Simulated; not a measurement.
# Zn2I4, PBE: a self-consistent calculation at fixed positions

Program: an electronic-structure code (development build), plane waves with its own PAW datasets. The cell is strained, with displaced atoms. It was generated, and needn't be a real material.

## Input

Lengths are in Å, energies in eV and positions fractional. Keys for the starting density, mixing and convergence are left out.

```yaml
crystal:
  lattice:
    - [6.389457, 3.702854, 0.001793]
    - [-2.119628, 3.685203, -0.000167]
    - [0.001508, 0.000573, 6.518326]
  atoms:
    - { symbol: Zn, position: [0.98813, 0.039148, 0.98597] }
    - { symbol: Zn, position: [0.497219, 0.511824, 0.99849] }
    - { symbol: I, position: [0.166564, 0.514815, 0.253126] }
    - { symbol: I, position: [0.671111, 0.958343, 0.23382] }
    - { symbol: I, position: [0.328821, 0.977369, 0.726895] }
    - { symbol: I, position: [0.855067, 0.500064, 0.772234] }
kpoints:
  mp_grid: { grid: [3, 4, 3], shift: [0.5, 0.5, 0.0] }
magnetization:
  spin_polarized: false
scf:
  occupations: { method: fermi_dirac }
  lower_state_search: "off"
hamiltonian:
  pseudopotentials: { kind: paw }
  xc: pbe
basis:
  ecutwfc: 420
```

## Result

- Free energy: -36692.1319 eV per cell, -6115.3553 eV per atom (its zero depends on the PAW datasets)
- Energy extrapolated to zero smearing: -36692.1319 eV per cell
- Valence electrons: 92
- k-points at the start of the run: 18
- Spin: not polarised

Electrons near each atom are the smooth valence density's integral over a sphere (radii in Å: Zn 1.40, I 1.40). The spheres may overlap, only waves up to 11 Å⁻¹ are summed, and the values aren't ionic charges.

| Atom | Electrons |
|---|---|
| Zn 1 | 10.96 |
| Zn 2 | 10.83 |
| I 3 | 15.05 |
| I 4 | 15.08 |
| I 5 | 15.05 |
| I 6 | 15.11 |

Long-wave Fourier components of the smooth valence density, as the integral over the cell of the density times exp(-iG·r), in electrons:

| h k l | d, Å | Re | Im |
|---|---|---|---|
| 1 0 0 | 7.385 | 2.47 | -0.60 |
| 0 0 1 | 6.518 | 22.8 | 0.81 |
| 1 0 1 | 4.888 | 2.55 | 7.53 |
| 1 0 -1 | 4.886 | -0.02 | 3.01 |
| 0 1 0 | 4.251 | -0.78 | 4.67 |
| 2 0 0 | 3.692 | -3.45 | 2.89 |
| 1 1 0 | 3.690 | -6.13 | -3.20 |
| 1 -1 0 | 3.679 | -5.93 | 6.05 |
| 0 1 -1 | 3.561 | -4.78 | -2.43 |
| 0 1 1 | 3.561 | 0.46 | -0.47 |
| 0 0 2 | 3.259 | -24.7 | -0.18 |
| 2 0 1 | 3.213 | -20.3 | 4.61 |
| 2 0 -1 | 3.212 | 54.5 | -2.56 |
| 1 1 1 | 3.211 | 51.9 | 1.37 |

This state isn't known to be the ground state.
